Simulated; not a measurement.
# PrSi2Au2, PBE: a self-consistent calculation at fixed positions

Program: an electronic-structure code (development build), plane waves with its own PAW datasets. The cell is strained, with displaced atoms. It was generated, and needn't be a real material.

## Input

Lengths are in Å, energies in eV and positions fractional. Keys for the starting density, mixing and convergence are left out.

```yaml
crystal:
  lattice:
    - [0.073996, 4.231755, -0.009097]
    - [4.490568, 0.073996, -0.053349]
    - [2.345451, 2.163648, -5.164707]
  atoms:
    - { symbol: Pr, position: [0.94325, 0.017301, 0.013688] }
    - { symbol: Si, position: [0.362326, 0.437377, 0.192899] }
    - { symbol: Si, position: [0.636916, 0.575089, 0.791955] }
    - { symbol: Au, position: [0.796219, 0.265623, 0.51052] }
    - { symbol: Au, position: [0.236226, 0.787837, 0.47661] }
kpoints:
  mp_grid: { grid: [5, 5, 4], shift: [0.0, 0.5, 0.0] }
magnetization:
  spin_polarized: false
scf:
  occupations: { method: fermi_dirac }
  lower_state_search: "off"
hamiltonian:
  pseudopotentials: { kind: paw }
  xc: pbe
basis:
  ecutwfc: 420
```

## Result

- Free energy: -34506.2549 eV per cell, -6901.2510 eV per atom (its zero depends on the PAW datasets)
- Energy extrapolated to zero smearing: -34506.0332 eV per cell
- Valence electrons: 59
- k-points at the start of the run: 51
- Spin: not polarised

Electrons near each atom are the smooth valence density's integral over a sphere (radii in Å: Pr 1.40, Si 1.40, Au 1.40). The spheres may overlap, only waves up to 11 Å⁻¹ are summed, and the values aren't ionic charges.

| Atom | Electrons |
|---|---|
| Pr 1 | 10.42 |
| Si 2 | 3.71 |
| Si 3 | 3.68 |
| Au 4 | 18.00 |
| Au 5 | 17.96 |

Long-wave Fourier components of the smooth valence density, as its integral over the cell times exp(-iG·r), in electrons:

| h k l | d, Å | Re | Im |
|---|---|---|---|
| 0 0 1 | 5.132 | -20.6 | -2.02 |
| 0 1 1 | 4.149 | 6.12 | -1.74 |
| 0 1 0 | 4.076 | 6.15 | -1.06 |
| 1 0 1 | 3.916 | -4.40 | 2.42 |
| 1 0 0 | 3.906 | 9.88 | 2.15 |
| 1 1 1 | 3.131 | -14.8 | 6.41 |
| 1 -1 0 | 3.027 | -15.8 | 1.11 |
| 0 1 2 | 2.753 | 2.34 | -1.08 |
| 1 1 2 | 2.697 | 24.8 | -3.35 |
| 0 1 -1 | 2.690 | 1.12 | 0.65 |
| 1 0 2 | 2.665 | 12.7 | 0.67 |
| 1 0 -1 | 2.655 | 3.11 | 2.20 |
| 1 1 0 | 2.650 | 24.7 | -4.40 |
| 1 -1 -1 | 2.623 | 23.9 | 2.87 |

This state isn't known to be the ground state.
